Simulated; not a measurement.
# SH2, a composed functional: a self-consistent calculation at fixed positions

Program: an electronic-structure code (development build), plane waves with its own PAW datasets. The system is an isolated atom, molecule or cluster in a periodic box.

## Input

Lengths are in Å, energies in eV and positions fractional. Keys for the starting density, mixing and convergence are left out.

```yaml
crystal:
  lattice:
    - [10.04829, 0.0, 0.0]
    - [0.0, 9.746927, 0.0]
    - [0.0, 0.0, 11.122463]
  atoms:
    - { symbol: S, position: [0.454894642, 0.531040573, 0.490023049] }
    - { symbol: H, position: [0.500845525, 0.488582677, 0.589037692] }
    - { symbol: H, position: [0.545105358, 0.468959427, 0.410962308] }
kpoints:
  mp_grid: { grid: [1, 1, 1], shift: [0.0, 0.0, 0.0] }
magnetization:
  spin_polarized: false
scf:
  occupations: { method: fermi_dirac }
  lower_state_search: "off"
hamiltonian:
  pseudopotentials: { kind: paw }
  xc: { exchange: { rpbe: 0.23, rpw86: 0.77 }, correlation: vwn5 }
basis:
  ecutwfc: 420
```

## Result

- Free energy: -964.7009 eV per cell, -321.5670 eV per atom (its zero depends on the PAW datasets)
- Energy extrapolated to zero smearing: -964.7009 eV per cell
- Valence electrons: 8
- k-points at the start of the run: 1
- Spin: not polarised

Electrons near each atom are the smooth valence density's integral over a sphere (radii in Å: S 1.32, H 0.66). The spheres may overlap, only waves up to 11 Å⁻¹ are summed, and the values aren't ionic charges.

| Atom | Electrons |
|---|---|
| S 1 | 5.64 |
| H 2 | 0.86 |
| H 3 | 0.72 |

Long-wave Fourier components of the smooth valence density, as its integral over the cell times exp(-iG·r), in electrons:

| h k l | d, Å | Re | Im |
|---|---|---|---|
| 0 0 1 | 11.123 | -7.32 | -0.37 |
| 1 0 0 | 10.048 | -7.18 | -1.35 |
| 0 1 0 | 9.747 | -7.26 | 0.87 |
| 1 0 1 | 7.456 | 6.57 | 1.61 |
| 1 0 -1 | 7.456 | 6.56 | 0.99 |
| 0 1 1 | 7.330 | 6.65 | -0.52 |
| 0 1 -1 | 7.330 | 6.63 | -1.17 |
| 1 1 0 | 6.996 | 6.79 | 0.44 |
| 1 -1 0 | 6.996 | 6.26 | 1.99 |
| 1 1 1 | 5.922 | -6.23 | -0.71 |
| 1 1 -1 | 5.922 | -6.19 | -0.11 |
| 1 -1 1 | 5.922 | -5.72 | -2.15 |
| 1 -1 -1 | 5.922 | -5.72 | -1.69 |
| 0 0 2 | 5.561 | 5.60 | 0.62 |

This state isn't known to be the ground state.
